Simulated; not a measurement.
# CH4, r2SCAN: a self-consistent calculation at fixed positions

Program: an electronic-structure code (development build), plane waves with its own PAW datasets. The system is an isolated atom, molecule or cluster in a periodic box.

## Input

Lengths are in Å, energies in eV and positions fractional. Keys for the starting density, mixing and convergence are left out.

```yaml
crystal:
  lattice:
    - [8.918457, 0.0, 0.0]
    - [0.0, 8.987481, 0.0]
    - [0.0, 0.0, 8.80815]
  atoms:
    - { symbol: C, position: [0.483653173, 0.520882501, 0.468244177] }
    - { symbol: H, position: [0.406045046, 0.597073405, 0.411130042] }
    - { symbol: H, position: [0.593954954, 0.537226852, 0.421717927] }
    - { symbol: H, position: [0.448559318, 0.402926595, 0.445349801] }
    - { symbol: H, position: [0.482193717, 0.531285869, 0.588869958] }
kpoints:
  mp_grid: { grid: [1, 1, 1], shift: [0.0, 0.0, 0.0] }
magnetization:
  spin_polarized: false
scf:
  occupations: { method: fixed }
  lower_state_search: "off"
hamiltonian:
  pseudopotentials: { kind: paw }
  xc: r2scan
basis:
  ecutwfc: 500
```

## Result

- Free energy: -316.6447 eV per cell, -63.3289 eV per atom (its zero depends on the PAW datasets)
- Valence electrons: 8
- k-points at the start of the run: 1
- Spin: not polarised

Electrons near each atom are the smooth valence density's integral over a sphere (radii in Å: C 1.06, H 0.66). The spheres may overlap, only waves up to 11 Å⁻¹ are summed, and the values aren't ionic charges.

| Atom | Electrons |
|---|---|
| C 1 | 4.61 |
| H 2 | 0.87 |
| H 3 | 0.89 |
| H 4 | 0.84 |
| H 5 | 0.90 |

Long-wave Fourier components of the smooth valence density, as its integral over the cell times exp(-iG·r), in electrons:

| h k l | d, Å | Re | Im |
|---|---|---|---|
| 0 1 0 | 8.988 | -7.17 | 0.90 |
| 1 0 0 | 8.918 | -7.18 | -0.79 |
| 0 0 1 | 8.808 | -7.05 | -1.51 |
| 1 1 0 | 6.331 | 6.54 | -0.13 |
| 1 -1 0 | 6.331 | 6.39 | 1.39 |
| 0 1 1 | 6.291 | 6.52 | 0.55 |
| 0 1 -1 | 6.291 | 6.15 | -2.05 |
| 1 0 1 | 6.267 | 6.21 | 1.97 |
| 1 0 -1 | 6.267 | 6.50 | -0.58 |
| 1 1 1 | 5.141 | -5.82 | -1.05 |
| 1 1 -1 | 5.141 | -5.73 | 1.21 |
| 1 -1 1 | 5.141 | -5.45 | -2.26 |
| 1 -1 -1 | 5.141 | -5.89 | -0.13 |
| 0 2 0 | 4.494 | 5.16 | -1.49 |

This state isn't known to be the ground state.
